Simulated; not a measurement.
# Ag2Be4, a composed functional: a self-consistent calculation at fixed positions

Program: an electronic-structure code (development build), plane waves with its own PAW datasets. The cell matches entry 1509228 of the Crystallography Open Database, at 1.034 times its volume per atom.

## Input

Lengths are in Å, energies in eV and positions fractional. Keys for the starting density, mixing and convergence are left out.

```yaml
crystal:
  lattice:
    - [0.0, 3.178581, 3.178581]
    - [3.178581, 0.0, 3.178581]
    - [3.178581, 3.178581, 0.0]
  atoms:
    - { symbol: Ag, position: [0.0, 0.0, 0.0] }
    - { symbol: Ag, position: [0.25, 0.25, 0.25] }
    - { symbol: Be, position: [0.625, 0.625, 0.625] }
    - { symbol: Be, position: [0.125, 0.625, 0.625] }
    - { symbol: Be, position: [0.625, 0.625, 0.125] }
    - { symbol: Be, position: [0.625, 0.125, 0.625] }
kpoints:
  mp_grid: { grid: [3, 3, 3], shift: [0, 0, 0] }
magnetization:
  spin_polarized: false
scf:
  occupations: { method: cold, width: 0.0509 }
hamiltonian:
  pseudopotentials: { kind: paw }
  xc:
    exchange: pbe
    correlation: pbe
    exx: { coeff: 0.472, omega: 0.103 }
basis:
  ecutwfc: 420
```

## Result

The hybrid ran on the mesh above. Its free energy and density were then corrected to a 5×5×5 mesh, by adding the change that a PBE run showed between the two meshes.

- Free energy: -15565.2043 eV per cell, -2594.2007 eV per atom (its zero depends on the PAW datasets)
- Valence electrons: 46
- k-points at the start of the run: 4
- Spin: not polarised

Electrons near each atom are the smooth valence density's integral over a sphere (radii in Å: Ag 1.40, Be 1.31). The spheres may overlap, only waves up to 11 Å⁻¹ are summed, and the values aren't ionic charges.

| Atom | Electrons |
|---|---|
| Ag 1 | 18.40 |
| Ag 2 | 18.40 |
| Be 3 | 2.13 |
| Be 4 | 2.13 |
| Be 5 | 2.13 |
| Be 6 | 2.13 |

Long-wave Fourier components of the smooth valence density, as its integral over the cell times exp(-iG·r), in electrons:

| h k l | d, Å | Re | Im |
|---|---|---|---|
| 0 1 0 | 3.670 | 13.0 | -13.0 |
| 1 0 0 | 3.670 | 13.0 | -13.0 |
| 1 1 1 | 3.670 | 13.0 | 13.0 |
| 0 0 1 | 3.670 | 13.0 | -13.0 |
| 1 1 2 | 2.248 | 19.4 | 0.00 |
| 1 -1 0 | 2.248 | 19.4 | 0.00 |
| 0 1 -1 | 2.248 | 19.4 | 0.00 |
| 1 0 -1 | 2.248 | 19.4 | 0.00 |
| 1 2 1 | 2.248 | 19.4 | 0.00 |
| 2 1 1 | 2.248 | 19.4 | 0.00 |
| 0 1 2 | 1.917 | 7.80 | 7.80 |
| 0 2 1 | 1.917 | 7.80 | 7.80 |
| 1 0 2 | 1.917 | 7.80 | 7.80 |
| 1 2 2 | 1.917 | 7.80 | -7.80 |

This state isn't known to be the ground state.
